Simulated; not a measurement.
# Tl4Br4S4, r2SCAN: a self-consistent calculation at fixed positions

Program: an electronic-structure code (development build), plane waves with its own PAW datasets. The cell is a known structure type with other elements put in, then strained and with its atoms displaced. It was generated, and needn't be a real material.

## Input

Lengths are in Å, energies in eV and positions fractional. Keys for the starting density, mixing and convergence are left out.

```yaml
crystal:
  lattice:
    - [8.128433, -0.019243, 0.004666]
    - [-0.022807, 9.655557, -0.019318]
    - [0.002243, -0.007834, 3.919923]
  atoms:
    - { symbol: Tl, position: [0.117801, 0.136909, 0.278107] }
    - { symbol: Tl, position: [0.853024, 0.894635, 0.770877] }
    - { symbol: Tl, position: [0.602516, 0.370008, 0.218462] }
    - { symbol: Tl, position: [0.414075, 0.644994, 0.676127] }
    - { symbol: Br, position: [0.492596, 0.809612, 0.261251] }
    - { symbol: Br, position: [0.507989, 0.181509, 0.838301] }
    - { symbol: Br, position: [0.984888, 0.667719, 0.246889] }
    - { symbol: Br, position: [0.983777, 0.309202, 0.741275] }
    - { symbol: S, position: [0.823156, 0.038648, 0.251788] }
    - { symbol: S, position: [0.176943, 0.93181, 0.801463] }
    - { symbol: S, position: [0.347087, 0.476166, 0.266867] }
    - { symbol: S, position: [0.637534, 0.557031, 0.793898] }
kpoints:
  mp_grid: { grid: [3, 2, 5], shift: [0.0, 0.0, 0.0] }
magnetization:
  spin_polarized: false
scf:
  occupations: { method: fermi_dirac, width: 0.0985 }
  lower_state_search: "off"
hamiltonian:
  pseudopotentials: { kind: paw }
  xc: r2scan
basis:
  ecutwfc: 500
```

## Result

- Free energy: -60625.8097 eV per cell, -5052.1508 eV per atom (its zero depends on the PAW datasets)
- Energy extrapolated to zero smearing: -60625.7643 eV per cell
- Valence electrons: 104
- k-points at the start of the run: 16
- Spin: not polarised

Electrons near each atom are the smooth valence density's integral over a sphere (radii in Å: Tl 1.40, Br 1.40, S 1.32). The spheres may overlap, only waves up to 11 Å⁻¹ are summed, and the values aren't ionic charges.

| Atom | Electrons |
|---|---|
| Tl 1 | 11.18 |
| Tl 2 | 11.29 |
| Tl 3 | 11.42 |
| Tl 4 | 11.82 |
| Br 5 | 6.25 |
| Br 6 | 6.13 |
| Br 7 | 5.98 |
| Br 8 | 6.05 |
| S 9 | 5.43 |
| S 10 | 5.13 |
| S 11 | 5.50 |
| S 12 | 5.71 |

Long-wave Fourier components of the smooth valence density, as its integral over the cell times exp(-iG·r), in electrons:

| h k l | d, Å | Re | Im |
|---|---|---|---|
| 0 1 0 | 9.655 | 0.92 | 0.90 |
| 1 0 0 | 8.128 | -5.42 | 3.30 |
| 1 -1 0 | 6.233 | 22.9 | 5.04 |
| 1 1 0 | 6.204 | 22.5 | -2.48 |
| 0 2 0 | 4.828 | -0.76 | -1.60 |
| 1 -2 0 | 4.159 | 16.9 | 2.83 |
| 1 2 0 | 4.142 | -13.1 | 2.82 |
| 2 0 0 | 4.064 | 15.6 | 0.42 |
| 0 0 1 | 3.920 | 0.93 | -1.77 |
| 2 -1 0 | 3.752 | 12.1 | 2.37 |
| 2 1 0 | 3.740 | -27.9 | 0.31 |
| 0 1 -1 | 3.637 | 15.2 | -5.74 |
| 0 1 1 | 3.627 | -10.6 | -0.85 |
| 1 0 1 | 3.532 | -3.31 | 4.03 |

This state isn't known to be the ground state.
